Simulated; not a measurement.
# BrLi, r2SCAN: a self-consistent calculation at fixed positions

Program: an electronic-structure code (development build), plane waves with its own PAW datasets. The system is an isolated atom, molecule or cluster in a periodic box.

## Input

Lengths are in Å, energies in eV and positions fractional. Keys for the starting density, mixing and convergence are left out.

```yaml
crystal:
  lattice:
    - [11.30897, 0.0, 0.0]
    - [0.0, 12.461418, 0.0]
    - [0.0, 0.0, 13.752458]
  atoms:
    - { symbol: Br, position: [0.66341, 0.731578, 0.056304] }
    - { symbol: Li, position: [0.831721, 0.775065, 0.920174] }
kpoints:
  mp_grid: { grid: [1, 1, 1], shift: [0.0, 0.0, 0.0] }
magnetization:
  spin_polarized: false
scf:
  occupations: { method: cold, width: 0.013 }
  lower_state_search: "off"
hamiltonian:
  pseudopotentials: { kind: paw }
  xc: r2scan
basis:
  ecutwfc: 500
```

## Result

- Free energy: -2998.9443 eV per cell, -1499.4721 eV per atom (its zero depends on the PAW datasets)
- Energy extrapolated to zero smearing: -2998.9443 eV per cell
- Valence electrons: 10
- k-points at the start of the run: 1
- Spin: not polarised

Electrons near each atom are the smooth valence density's integral over a sphere (radii in Å: Br 1.40, Li 1.40). The spheres may overlap, only waves up to 11 Å⁻¹ are summed, and the values aren't ionic charges.

| Atom | Electrons |
|---|---|
| Br 1 | 6.03 |
| Li 2 | 2.16 |

Long-wave Fourier components of the smooth valence density, as its integral over the cell times exp(-iG·r), in electrons:

| h k l | d, Å | Re | Im |
|---|---|---|---|
| 0 0 1 | 13.752 | 8.91 | -1.48 |
| 0 1 0 | 12.461 | -0.49 | 9.43 |
| 1 0 0 | 11.309 | -2.64 | 8.15 |
| 0 1 1 | 9.234 | 0.89 | 8.81 |
| 0 1 -1 | 9.234 | -1.79 | 7.99 |
| 1 0 1 | 8.735 | -1.27 | 8.89 |
| 1 0 -1 | 8.735 | -3.51 | 5.64 |
| 1 1 0 | 8.374 | -7.15 | -2.80 |
| 1 -1 0 | 8.374 | 8.22 | 2.06 |
| 1 1 1 | 7.153 | -8.26 | -1.58 |
| 1 1 -1 | 7.153 | -4.49 | -3.50 |
| 1 -1 1 | 7.153 | 8.53 | 0.80 |
| 1 -1 -1 | 7.153 | 6.12 | 2.92 |
| 0 0 2 | 6.876 | 6.13 | -2.31 |

This state isn't known to be the ground state.
